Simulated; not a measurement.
# Os2V6, a composed functional: a self-consistent calculation at fixed positions

Program: an electronic-structure code (development build), plane waves with its own PAW datasets. The cell is a known structure type with other elements put in, at an estimated volume. It was generated, and needn't be a real material.

## Input

Lengths are in Å, energies in eV and positions fractional. Keys for the starting density, mixing and convergence are left out.

```yaml
crystal:
  lattice:
    - [4.77836, 0.0, 0.0]
    - [0.0, 4.77836, 0.0]
    - [0.0, 0.0, 4.77836]
  atoms:
    - { symbol: Os, position: [0.0, 0.0, 0.0] }
    - { symbol: Os, position: [0.5, 0.5, 0.5] }
    - { symbol: V, position: [0.25, 0.0, 0.5] }
    - { symbol: V, position: [0.5, 0.75, 0.0] }
    - { symbol: V, position: [0.75, 0.0, 0.5] }
    - { symbol: V, position: [0.5, 0.25, 0.0] }
    - { symbol: V, position: [0.0, 0.5, 0.75] }
    - { symbol: V, position: [0.0, 0.5, 0.25] }
kpoints:
  mp_grid: { grid: [4, 4, 4], shift: [0.0, 0.0, 0.0] }
magnetization:
  spin_polarized: false
scf:
  occupations: { method: fermi_dirac }
  lower_state_search: "off"
hamiltonian:
  pseudopotentials: { kind: paw }
  xc: { exchange: { b88: 0.2, pbe: 0.8 }, correlation: pbe }
basis:
  ecutwfc: 420
```

## Result

- Free energy: -40268.9755 eV per cell, -5033.6219 eV per atom (its zero depends on the PAW datasets)
- Energy extrapolated to zero smearing: -40268.8815 eV per cell
- Valence electrons: 110
- k-points at the start of the run: 10
- Spin: not polarised

Electrons near each atom are the smooth valence density's integral over a sphere (radii in Å: Os 1.40, V 1.40). The spheres may overlap, only waves up to 11 Å⁻¹ are summed, and the values aren't ionic charges.

| Atom | Electrons |
|---|---|
| Os 1 | 15.10 |
| Os 2 | 15.10 |
| V 3 | 12.59 |
| V 4 | 12.59 |
| V 5 | 12.59 |
| V 6 | 12.59 |
| V 7 | 12.59 |
| V 8 | 12.59 |

Long-wave Fourier components of the smooth valence density, as its integral over the cell times exp(-iG·r), in electrons:

| h k l | d, Å | Re | Im |
|---|---|---|---|
| 0 1 1 | 3.379 | 2.17 | 0.00 |
| 0 1 -1 | 3.379 | 2.17 | 0.00 |
| 1 0 1 | 3.379 | 2.17 | 0.00 |
| 1 0 -1 | 3.379 | 2.17 | 0.00 |
| 1 1 0 | 3.379 | 2.17 | 0.00 |
| 1 -1 0 | 3.379 | 2.17 | 0.00 |
| 0 0 2 | 2.389 | 27.5 | 0.00 |
| 0 2 0 | 2.389 | 27.5 | 0.00 |
| 2 0 0 | 2.389 | 27.5 | 0.00 |
| 0 1 2 | 2.137 | 24.4 | 0.00 |
| 0 1 -2 | 2.137 | 24.4 | 0.00 |
| 0 2 1 | 2.137 | -24.4 | 0.00 |
| 0 2 -1 | 2.137 | -24.4 | 0.00 |
| 1 0 2 | 2.137 | -24.4 | 0.00 |

This state isn't known to be the ground state.
